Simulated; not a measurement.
# FSi2Ru2, a composed functional: a self-consistent calculation at fixed positions

Program: an electronic-structure code (development build), plane waves with its own PAW datasets. The cell is a known structure type with other elements put in, at an estimated volume. It was generated, and needn't be a real material.

## Input

Lengths are in Å, energies in eV and positions fractional. Keys for the starting density, mixing and convergence are left out.

```yaml
crystal:
  lattice:
    - [0.0, 3.88845913, 0.0]
    - [3.88845913, 0.0, 0.0]
    - [1.94422956, 1.94422956, -4.42696805]
  atoms:
    - { symbol: F, position: [0.0, 0.0, 0.0] }
    - { symbol: Si, position: [0.378, 0.378, 0.244] }
    - { symbol: Si, position: [0.622, 0.622, 0.756] }
    - { symbol: Ru, position: [0.75, 0.25, 0.5] }
    - { symbol: Ru, position: [0.25, 0.75, 0.5] }
kpoints:
  mp_grid: { grid: [5, 5, 4], shift: [0.5, 0.5, 0.5] }
magnetization:
  spin_polarized: false
scf:
  occupations: { method: fermi_dirac }
  lower_state_search: "off"
hamiltonian:
  pseudopotentials: { kind: paw }
  xc: { exchange: { slater: 0.69, pbe: 0.31 }, correlation: pbe }
basis:
  ecutwfc: 420
```

## Result

- Free energy: -13527.3429 eV per cell, -2705.4686 eV per atom (its zero depends on the PAW datasets)
- Energy extrapolated to zero smearing: -13527.2546 eV per cell
- Valence electrons: 47
- k-points at the start of the run: 30
- Spin: not polarised

Electrons near each atom are the smooth valence density's integral over a sphere (radii in Å: F 0.96, Si 1.40, Ru 1.40). The spheres may overlap, only waves up to 11 Å⁻¹ are summed, and the values aren't ionic charges.

| Atom | Electrons |
|---|---|
| F 1 | 6.51 |
| Si 2 | 4.51 |
| Si 3 | 4.51 |
| Ru 4 | 15.71 |
| Ru 5 | 15.71 |

Long-wave Fourier components of the smooth valence density, as its integral over the cell times exp(-iG·r), in electrons:

| h k l | d, Å | Re | Im |
|---|---|---|---|
| 0 0 1 | 4.427 | -18.6 | 0.00 |
| 0 1 0 | 3.560 | 3.57 | 0.00 |
| 1 0 0 | 3.560 | 3.57 | 0.00 |
| 0 1 1 | 3.560 | 3.57 | 0.00 |
| 1 0 1 | 3.560 | 3.57 | 0.00 |
| 1 1 1 | 2.750 | -10.9 | 0.00 |
| 1 -1 0 | 2.750 | -10.9 | 0.00 |
| 0 1 2 | 2.351 | 5.29 | 0.00 |
| 0 1 -1 | 2.351 | 5.29 | 0.00 |
| 1 0 2 | 2.351 | 5.29 | 0.00 |
| 1 0 -1 | 2.351 | 5.29 | 0.00 |
| 1 1 0 | 2.336 | 19.1 | 0.00 |
| 1 1 2 | 2.336 | 19.1 | 0.00 |
| 1 -1 1 | 2.336 | 19.1 | 0.00 |

This state isn't known to be the ground state.
